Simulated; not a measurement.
# BrYO4Bi2ZnDy, a composed functional: a self-consistent calculation at fixed positions

Program: an electronic-structure code (development build), plane waves with its own PAW datasets. The cell is a stack of two films. It was generated, and needn't be a real material.

## Input

Lengths are in Å, energies in eV and positions fractional. Keys for the starting density, mixing and convergence are left out.

```yaml
crystal:
  lattice:
    - [3.614208, -0.008382, 0.061372]
    - [0.008382, -3.631896, 0.021082]
    - [0.226422, -0.077778, 13.859568]
  atoms:
    - { symbol: Br, position: [0.800246, 0.017947, 0.636963] }
    - { symbol: "Y", position: [0.807467, 0.026553, 0.277396] }
    - { symbol: O, position: [0.798819, 0.524185, 0.170869] }
    - { symbol: O, position: [0.286083, 0.009067, 0.17075] }
    - { symbol: O, position: [0.803576, 0.509902, 0.384649] }
    - { symbol: O, position: [0.29896, 0.012574, 0.388043] }
    - { symbol: Bi, position: [0.29635, 0.512701, 0.076564] }
    - { symbol: Bi, position: [0.294089, 0.528012, 0.474133] }
    - { symbol: Zn, position: [0.807153, 0.002191, 0.915621] }
    - { symbol: Dy, position: [0.310703, 0.493981, 0.794288] }
kpoints:
  mp_grid: { grid: [5, 5, 2], shift: [0.5, 0.5, 0.0] }
magnetization:
  spin_polarized: false
scf:
  occupations: { method: fermi_dirac, width: 0.0147 }
  lower_state_search: "off"
hamiltonian:
  pseudopotentials: { kind: paw }
  xc:
    exchange: { pbe: { weight: 1.0, kappa: 1.159, mu: 0.1301 } }
    correlation: lda
basis:
  ecutwfc: 420
```

## Result

- Free energy: -47449.9286 eV per cell, -4744.9929 eV per atom (its zero depends on the PAW datasets)
- Energy extrapolated to zero smearing: -47449.9194 eV per cell
- Valence electrons: 104
- k-points at the start of the run: 26
- Spin: not polarised

Electrons near each atom are the smooth valence density's integral over a sphere (radii in Å: Br 1.40, Y 1.40, O 0.95, Bi 1.40, Zn 1.40, Dy 1.40). The spheres may overlap, only waves up to 11 Å⁻¹ are summed, and the values aren't ionic charges.

| Atom | Electrons |
|---|---|
| Br 1 | 6.14 |
| Y 2 | 9.02 |
| O 3 | 5.74 |
| O 4 | 5.74 |
| O 5 | 5.77 |
| O 6 | 5.78 |
| Bi 7 | 12.81 |
| Bi 8 | 12.90 |
| Zn 9 | 11.15 |
| Dy 10 | 17.92 |

Long-wave Fourier components of the smooth valence density, as its integral over the cell times exp(-iG·r), in electrons:

| h k l | d, Å | Re | Im |
|---|---|---|---|
| 0 0 1 | 13.853 | 4.59 | -7.88 |
| 0 0 2 | 6.926 | -4.37 | 11.7 |
| 0 0 3 | 4.618 | -17.5 | -15.5 |
| 0 1 0 | 3.632 | -13.2 | 0.57 |
| 1 0 0 | 3.613 | -3.26 | -12.8 |
| 1 0 1 | 3.525 | 6.29 | -2.13 |
| 0 1 1 | 3.523 | 2.12 | -6.93 |
| 0 1 -1 | 3.503 | 0.49 | 6.06 |
| 1 0 -1 | 3.468 | -5.39 | 4.99 |
| 0 0 4 | 3.463 | -6.88 | 1.15 |
| 1 0 2 | 3.248 | -3.76 | -2.84 |
| 0 1 2 | 3.232 | -2.06 | 6.38 |
| 0 1 -2 | 3.202 | -3.72 | -0.73 |
| 1 0 -2 | 3.160 | 3.37 | -4.33 |

This state isn't known to be the ground state.
